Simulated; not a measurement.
# Sr2B12, PBE: a self-consistent calculation at fixed positions

Program: an electronic-structure code (development build), plane waves with its own PAW datasets. The cell is strained, with displaced atoms. It was generated, and needn't be a real material.

## Input

Lengths are in Å, energies in eV and positions fractional. Keys for the starting density, mixing and convergence are left out.

```yaml
crystal:
  lattice:
    - [4.211584, 0.056841, -4.214003]
    - [0.02487, 4.164259, -0.031971]
    - [4.165042, -0.007101, 4.167461]
  atoms:
    - { symbol: Sr, position: [0.986255, 0.997894, 0.996397] }
    - { symbol: Sr, position: [0.493625, 0.027877, 0.509189] }
    - { symbol: B, position: [0.152655, 0.500917, 0.336695] }
    - { symbol: B, position: [0.632034, 0.482185, 0.847982] }
    - { symbol: B, position: [0.354025, 0.497053, 0.142446] }
    - { symbol: B, position: [0.8565, 0.471835, 0.656946] }
    - { symbol: B, position: [0.375111, 0.502069, 0.849729] }
    - { symbol: B, position: [0.851583, 0.498775, 0.344594] }
    - { symbol: B, position: [0.160177, 0.480403, 0.63006] }
    - { symbol: B, position: [0.646471, 0.498509, 0.146496] }
    - { symbol: B, position: [0.001675, 0.18579, 0.522169] }
    - { symbol: B, position: [0.492891, 0.193872, 0.974795] }
    - { symbol: B, position: [0.987563, 0.775114, 0.507345] }
    - { symbol: B, position: [0.500703, 0.774782, 0.004289] }
kpoints:
  mp_grid: { grid: [3, 4, 3], shift: [0.5, 0.0, 0.0] }
magnetization:
  spin_polarized: false
scf:
  occupations: { method: fermi_dirac }
  lower_state_search: "off"
hamiltonian:
  pseudopotentials: { kind: paw }
  xc: pbe
basis:
  ecutwfc: 420
```

## Result

- Free energy: -8964.1759 eV per cell, -640.2983 eV per atom (its zero depends on the PAW datasets)
- Energy extrapolated to zero smearing: -8964.1712 eV per cell
- Valence electrons: 56
- k-points at the start of the run: 19
- Spin: not polarised

Electrons near each atom are the smooth valence density's integral over a sphere (radii in Å: Sr 1.40, B 1.15). The spheres may overlap, only waves up to 11 Å⁻¹ are summed, and the values aren't ionic charges.

| Atom | Electrons |
|---|---|
| Sr 1 | 8.05 |
| Sr 2 | 8.07 |
| B 3 | 3.42 |
| B 4 | 3.87 |
| B 5 | 3.65 |
| B 6 | 3.50 |
| B 7 | 3.91 |
| B 8 | 3.42 |
| B 9 | 3.50 |
| B 10 | 3.57 |
| B 11 | 3.49 |
| B 12 | 3.60 |
| B 13 | 3.56 |
| B 14 | 3.78 |

Long-wave Fourier components of the smooth valence density, as its integral over the cell times exp(-iG·r), in electrons:

| h k l | d, Å | Re | Im |
|---|---|---|---|
| 1 0 0 | 5.957 | -0.72 | 0.33 |
| 0 0 1 | 5.892 | 0.22 | 1.27 |
| 1 0 -1 | 4.190 | -1.38 | 1.48 |
| 1 0 1 | 4.188 | -1.69 | 0.20 |
| 0 1 0 | 4.164 | -1.69 | -1.68 |
| 1 1 0 | 3.444 | 0.67 | 1.24 |
| 0 1 -1 | 3.404 | -1.20 | 0.40 |
| 0 1 1 | 3.397 | 0.78 | 1.92 |
| 1 -1 0 | 3.382 | 0.75 | -0.52 |
| 2 0 0 | 2.978 | 12.0 | 1.64 |
| 1 1 -1 | 2.976 | 11.7 | -0.80 |
| 1 1 1 | 2.970 | 11.8 | 0.05 |
| 0 0 2 | 2.946 | 11.0 | -0.71 |
| 1 -1 1 | 2.935 | 11.4 | 1.20 |

This state isn't known to be the ground state.
